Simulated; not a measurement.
# Br4Nd4S4Se, PBE +U: a self-consistent calculation at fixed positions

Program: an electronic-structure code (development build), plane waves with its own PAW datasets. The cell is a crystal's, with a point defect. It was generated, and needn't be a real material.

## Input

Lengths are in Å, energies in eV and positions fractional. Keys for the starting density, mixing and convergence are left out.

```yaml
crystal:
  lattice:
    - [7.000614, -0.020963, 0.013575]
    - [-1.144631, 6.898797, -0.002842]
    - [0.013791, -0.000685, 7.095822]
  atoms:
    - { symbol: Br, position: [0.093239, 0.278197, 0.09159] }
    - { symbol: Br, position: [0.891388, 0.235165, 0.607791] }
    - { symbol: Br, position: [0.93729, 0.72323, 0.879503] }
    - { symbol: Br, position: [0.086374, 0.789099, 0.371795] }
    - { symbol: Nd, position: [0.32662, 0.21025, 0.45079] }
    - { symbol: Nd, position: [0.669986, 0.295073, 0.970468] }
    - { symbol: Nd, position: [0.672297, 0.771013, 0.558028] }
    - { symbol: Nd, position: [0.309049, 0.705269, 0.034111] }
    - { symbol: S, position: [0.557758, 0.992356, 0.235741] }
    - { symbol: S, position: [0.454471, 0.499262, 0.725376] }
    - { symbol: S, position: [0.424519, 0.995254, 0.758551] }
    - { symbol: S, position: [0.553066, 0.501767, 0.272868] }
    - { symbol: Se, position: [0.098236, 0.944415, 0.750176] }
kpoints:
  mp_grid: { grid: [3, 3, 3], shift: [0.5, 0.0, 0.0] }
magnetization:
  spin_polarized: false
scf:
  occupations: { method: fermi_dirac, width: 0.0414 }
hamiltonian:
  pseudopotentials: { kind: paw }
  xc: pbe
  hubbard:
    projectors: all-electron-ortho-atomic
    sites: [{ species: Nd, l: f, u_eff: 7.01 }]
basis:
  ecutwfc: 420
```

## Result

- Free energy: -49532.5989 eV per cell, -3810.1999 eV per atom (its zero depends on the PAW datasets)
- Energy extrapolated to zero smearing: -49532.5527 eV per cell
- Valence electrons: 124
- k-points at the start of the run: 14
- Spin: not polarised

Electrons near each atom are the smooth valence density's integral over a sphere (radii in Å: Br 1.40, Nd 1.40, S 1.32, Se 1.40). The spheres may overlap, only waves up to 11 Å⁻¹ are summed, and the values aren't ionic charges.

| Atom | Electrons |
|---|---|
| Br 1 | 6.11 |
| Br 2 | 6.09 |
| Br 3 | 6.64 |
| Br 4 | 6.15 |
| Nd 5 | 11.56 |
| Nd 6 | 11.53 |
| Nd 7 | 11.61 |
| Nd 8 | 11.59 |
| S 9 | 5.37 |
| S 10 | 5.49 |
| S 11 | 5.50 |
| S 12 | 5.42 |
| Se 13 | 15.64 |

Eigenvalues of the Hubbard occupation matrices (for one spin):

- Nd 5 4f: 0.00 0.00 0.01 0.01 0.01 0.72 1.00
- Nd 6 4f: 0.00 0.00 0.01 0.01 0.01 0.76 0.99
- Nd 7 4f: 0.00 0.00 0.01 0.01 0.01 0.75 0.99
- Nd 8 4f: 0.00 0.00 0.01 0.01 0.01 0.78 0.99

Long-wave Fourier components of the smooth valence density, as its integral over the cell times exp(-iG·r), in electrons:

| h k l | d, Å | Re | Im |
|---|---|---|---|
| 0 0 1 | 7.096 | 0.52 | 15.0 |
| 1 0 0 | 6.903 | -8.32 | -9.83 |
| 0 1 0 | 6.895 | 11.5 | 5.42 |
| 1 -1 0 | 5.344 | 7.70 | -14.4 |
| 1 0 1 | 4.957 | 0.02 | 8.92 |
| 0 1 -1 | 4.946 | -3.22 | -11.9 |
| 0 1 1 | 4.945 | -16.1 | 11.4 |
| 1 0 -1 | 4.938 | 3.96 | -13.0 |
| 1 1 0 | 4.516 | 14.7 | -3.98 |
| 1 -1 1 | 4.275 | -13.7 | 8.04 |
| 1 -1 -1 | 4.262 | -33.3 | -7.09 |
| 1 1 1 | 3.814 | 27.0 | 13.7 |
| 1 1 -1 | 3.806 | 16.7 | -9.27 |
| 0 0 2 | 3.548 | 3.93 | -1.15 |

This state isn't known to be the ground state.
